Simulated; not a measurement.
# Te4K4F, PBE: a self-consistent calculation at fixed positions

Program: an electronic-structure code (development build), plane waves with its own PAW datasets. The cell is a crystal's, with a point defect. It was generated, and needn't be a real material.

## Input

Lengths are in Å, energies in eV and positions fractional. Keys for the starting density, mixing and convergence are left out.

```yaml
crystal:
  lattice:
    - [5.980231, 0.007858, -0.07298]
    - [-2.98331, 5.106616, 0.072313]
    - [-0.159254, 0.090265, 12.750146]
  atoms:
    - { symbol: Te, position: [0.327033, 0.667483, 0.632736] }
    - { symbol: Te, position: [0.667766, 0.338795, 0.133234] }
    - { symbol: Te, position: [0.335436, 0.654806, 0.865745] }
    - { symbol: Te, position: [0.668627, 0.333568, 0.358073] }
    - { symbol: K, position: [0.32553, 0.663273, 0.252341] }
    - { symbol: K, position: [0.674139, 0.323342, 0.753167] }
    - { symbol: K, position: [0.998124, 0.992981, 0.997713] }
    - { symbol: K, position: [0.004533, 0.005339, 0.500151] }
    - { symbol: F, position: [0.91145, 0.825454, 0.246884] }
kpoints:
  mp_grid: { grid: [4, 4, 2], shift: [0.5, 0.5, 0.5] }
magnetization:
  spin_polarized: true
scf:
  occupations: { method: gaussian, width: 0.0804 }
hamiltonian:
  pseudopotentials: { kind: paw }
  xc: pbe
total_charge: 1
basis:
  ecutwfc: 420
```

## Result

- Free energy: -34887.8363 eV per cell, -3876.4263 eV per atom (its zero depends on the PAW datasets)
- Energy extrapolated to zero smearing: -34887.8182 eV per cell
- Valence electrons: 106
- k-points at the start of the run: 16
- Spin: collinear
- Total spin moment of the cell: about 1.3 μB

Electrons near each atom are the smooth valence density's integral over a sphere (radii in Å: Te 1.40, K 1.40, F 0.96). The spheres may overlap, only waves up to 11 Å⁻¹ are summed, and the values aren't ionic charges. The spin moments are the program's own, from other spheres that don't overlap.

| Atom | Electrons | Spin moment, μB |
|---|---|---|
| Te 1 | 13.97 | 0.02 |
| Te 2 | 13.91 | 0.28 |
| Te 3 | 13.97 | 0.03 |
| Te 4 | 13.91 | 0.28 |
| K 5 | 7.79 | 0.01 |
| K 6 | 7.79 | 0.00 |
| K 7 | 7.78 | 0.00 |
| K 8 | 7.78 | 0.00 |
| F 9 | 6.57 | 0.15 |

Long-wave Fourier components of the smooth valence density, as its integral over the cell times exp(-iG·r), in electrons:

| h k l | d, Å | Re | Im |
|---|---|---|---|
| 0 0 1 | 12.746 | 0.72 | -7.36 |
| 0 0 2 | 6.373 | -14.3 | 0.17 |
| 1 0 0 | 5.167 | -12.3 | 3.18 |
| 1 -1 0 | 5.154 | -13.4 | -3.00 |
| 0 1 0 | 5.110 | -16.8 | 5.51 |
| 1 -1 -1 | 4.826 | 26.5 | 4.97 |
| 1 0 -1 | 4.813 | -25.1 | 6.60 |
| 0 1 1 | 4.766 | -15.7 | -2.90 |
| 1 0 1 | 4.765 | 23.9 | -4.04 |
| 1 -1 1 | 4.732 | -24.0 | -6.28 |
| 0 1 -1 | 4.720 | 13.7 | 2.29 |
| 0 0 3 | 4.249 | 0.35 | 8.48 |
| 1 -1 -2 | 4.064 | 18.3 | 2.92 |
| 1 0 -2 | 4.042 | 16.0 | -3.77 |

This state isn't known to be the ground state.
